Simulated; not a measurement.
# Zn8Tm4, a composed functional: a self-consistent calculation at fixed positions

Program: an electronic-structure code (development build), plane waves with its own PAW datasets. The cell matches entry 1539735 of the Crystallography Open Database, at 1.027 times its volume per atom.

## Input

Lengths are in Å, energies in eV and positions fractional. Keys for the starting density, mixing and convergence are left out.

```yaml
crystal:
  lattice:
    - [2.23614, 3.505287, 3.832158]
    - [-6.70842, 3.505287, 3.832158]
    - [2.23614, 3.505287, -3.832158]
  atoms:
    - { symbol: Zn, position: [0.186, 0.019, 0.871] }
    - { symbol: Zn, position: [0.686, 0.519, 0.871] }
    - { symbol: Zn, position: [0.398, 0.231, 0.295] }
    - { symbol: Zn, position: [0.898, 0.731, 0.295] }
    - { symbol: Zn, position: [0.314, 0.481, 0.129] }
    - { symbol: Zn, position: [0.814, 0.981, 0.129] }
    - { symbol: Zn, position: [0.102, 0.269, 0.705] }
    - { symbol: Zn, position: [0.602, 0.769, 0.705] }
    - { symbol: Tm, position: [0.185, 0.625, 0.69], spin: 2.0 }
    - { symbol: Tm, position: [0.685, 0.125, 0.69], spin: 2.0 }
    - { symbol: Tm, position: [0.315, 0.875, 0.31], spin: 2.0 }
    - { symbol: Tm, position: [0.815, 0.375, 0.31], spin: 2.0 }
kpoints:
  mp_grid: { grid: [4, 3, 4], shift: [0.0, 0.0, 0.5] }
magnetization:
  spin_polarized: true
scf:
  occupations: { method: fermi_dirac }
hamiltonian:
  pseudopotentials: { kind: paw }
  xc: { exchange: r2scan, correlation: pbesol }
basis:
  ecutwfc: 500
```

## Result

- Free energy: -78385.8246 eV per cell, -6532.1521 eV per atom (its zero depends on the PAW datasets)
- Energy extrapolated to zero smearing: -78385.6109 eV per cell
- Valence electrons: 188
- k-points at the start of the run: 24
- Spin: collinear
- Total spin moment of the cell: about 6.6 μB

Electrons near each atom are the smooth valence density's integral over a sphere (radii in Å: Zn 1.40, Tm 1.40). The spheres may overlap, only waves up to 11 Å⁻¹ are summed, and the values aren't ionic charges. The spin moments are the program's own, from other spheres that don't overlap.

| Atom | Electrons | Spin moment, μB |
|---|---|---|
| Zn 1 | 11.40 | 0.00 |
| Zn 2 | 11.40 | 0.00 |
| Zn 3 | 11.40 | 0.00 |
| Zn 4 | 11.40 | 0.00 |
| Zn 5 | 11.40 | 0.00 |
| Zn 6 | 11.40 | 0.00 |
| Zn 7 | 11.40 | 0.00 |
| Zn 8 | 11.40 | 0.00 |
| Tm 9 | 20.77 | 1.62 |
| Tm 10 | 20.77 | 1.62 |
| Tm 11 | 20.77 | 1.62 |
| Tm 12 | 20.77 | 1.62 |

Long-wave Fourier components of the smooth valence density, as its integral over the cell times exp(-iG·r), in electrons:

| h k l | d, Å | Re | Im |
|---|---|---|---|
| 0 0 1 | 5.173 | -11.8 | 0.00 |
| 1 1 0 | 5.173 | 11.7 | 0.00 |
| 0 2 -1 | 3.863 | -27.8 | 0.00 |
| 1 -1 0 | 3.863 | -27.9 | 0.00 |
| 1 1 -1 | 3.832 | 13.1 | 0.00 |
| 1 1 1 | 3.505 | -2.48 | 0.00 |
| 0 2 -2 | 2.688 | 52.9 | 0.00 |
| 1 3 -1 | 2.688 | -52.9 | 0.00 |
| 1 -1 -1 | 2.688 | 53.0 | 0.00 |
| 2 0 0 | 2.688 | -52.9 | 0.00 |
| 0 2 1 | 2.596 | 80.7 | 0.00 |
| 1 3 0 | 2.596 | 80.6 | 0.00 |
| 1 -1 2 | 2.596 | 80.6 | 0.00 |
| 2 0 1 | 2.596 | 80.6 | 0.00 |

This state isn't known to be the ground state. An open f shell has many self-consistent states, and a run often ends in a higher one.
